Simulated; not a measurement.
# CsTa3O10Ca2, a composed functional: a self-consistent calculation at fixed positions

Program: an electronic-structure code (development build), plane waves with its own PAW datasets. The cell is strained, with displaced atoms. It was generated, and needn't be a real material.

## Input

Lengths are in Å, energies in eV and positions fractional. Keys for the starting density, mixing and convergence are left out.

```yaml
crystal:
  lattice:
    - [3.97742143, 0.00066368, -0.0298491]
    - [0.00066368, 3.91303436, 0.00876299]
    - [-0.11777649, 0.03457638, 14.97826344]
  atoms:
    - { symbol: Cs, position: [0.49620994, 0.48956084, 0.50129452] }
    - { symbol: Ta, position: [0.01378049, 0.00597057, 0.00313908] }
    - { symbol: Ta, position: [0.00704736, 0.0233463, 0.27756533] }
    - { symbol: Ta, position: [0.99990904, 0.98386316, 0.72396816] }
    - { symbol: O, position: [0.02057524, 0.48319574, 0.25595577] }
    - { symbol: O, position: [0.50067858, 0.00178976, 0.24969734] }
    - { symbol: O, position: [0.00098422, 0.4777726, 0.75322462] }
    - { symbol: O, position: [0.48461908, 0.9947502, 0.74626587] }
    - { symbol: O, position: [0.00103079, 0.99057704, 0.12911907] }
    - { symbol: O, position: [0.99970714, 0.00623261, 0.87790741] }
    - { symbol: O, position: [0.99881485, 0.01830809, 0.38878167] }
    - { symbol: O, position: [0.00537857, 0.97615521, 0.60871072] }
    - { symbol: Ca, position: [0.50433405, 0.49538141, 0.14644346] }
    - { symbol: Ca, position: [0.490271, 0.5023255, 0.85386208] }
    - { symbol: O, position: [0.97802392, 0.50478717, 0.99793691] }
    - { symbol: O, position: [0.51407622, 0.00346247, 0.00290142] }
kpoints:
  mp_grid: { grid: [5, 5, 2], shift: [0.5, 0.0, 0.0] }
magnetization:
  spin_polarized: false
scf:
  occupations: { method: fermi_dirac, width: 0.0221 }
  lower_state_search: "off"
hamiltonian:
  pseudopotentials: { kind: paw }
  xc:
    exchange: { pbe: { weight: 1.0, kappa: 1.157, mu: 0.2475 } }
    correlation: lyp
basis:
  ecutwfc: 420
```

## Result

- Free energy: -45000.5723 eV per cell, -2812.5358 eV per atom (its zero depends on the PAW datasets)
- Energy extrapolated to zero smearing: -45000.5723 eV per cell
- Valence electrons: 128
- k-points at the start of the run: 26
- Spin: not polarised

Electrons near each atom are the smooth valence density's integral over a sphere (radii in Å: Cs 1.40, Ta 1.40, O 0.95, Ca 1.40). The spheres may overlap, only waves up to 11 Å⁻¹ are summed, and the values aren't ionic charges.

| Atom | Electrons |
|---|---|
| Cs 1 | 6.70 |
| Ta 2 | 12.30 |
| Ta 3 | 12.60 |
| Ta 4 | 12.18 |
| O 5 | 5.88 |
| O 6 | 5.81 |
| O 7 | 5.83 |
| O 8 | 5.82 |
| O 9 | 5.83 |
| O 10 | 5.83 |
| O 11 | 5.91 |
| O 12 | 5.82 |
| Ca 13 | 8.38 |
| Ca 14 | 8.38 |
| O 15 | 5.85 |
| O 16 | 5.83 |

Long-wave Fourier components of the smooth valence density, as its integral over the cell times exp(-iG·r), in electrons:

| h k l | d, Å | Re | Im |
|---|---|---|---|
| 0 0 1 | 14.977 | 22.4 | -0.47 |
| 0 0 2 | 7.488 | -16.8 | 0.02 |
| 0 0 3 | 4.992 | 7.93 | 0.08 |
| 1 0 0 | 3.977 | 27.6 | -1.61 |
| 0 1 0 | 3.913 | 27.4 | -1.93 |
| 1 0 -1 | 3.859 | 0.96 | 0.78 |
| 1 0 1 | 3.829 | 1.14 | 0.47 |
| 0 1 1 | 3.790 | -1.71 | -0.59 |
| 0 1 -1 | 3.782 | 3.83 | 0.51 |
| 0 0 4 | 3.744 | 24.0 | -1.13 |
| 1 0 -2 | 3.535 | -5.90 | 0.76 |
| 1 0 2 | 3.490 | -4.99 | 2.98 |
| 0 1 2 | 3.475 | -3.16 | -0.18 |
| 0 1 -2 | 3.462 | -7.48 | 2.18 |

This state isn't known to be the ground state.
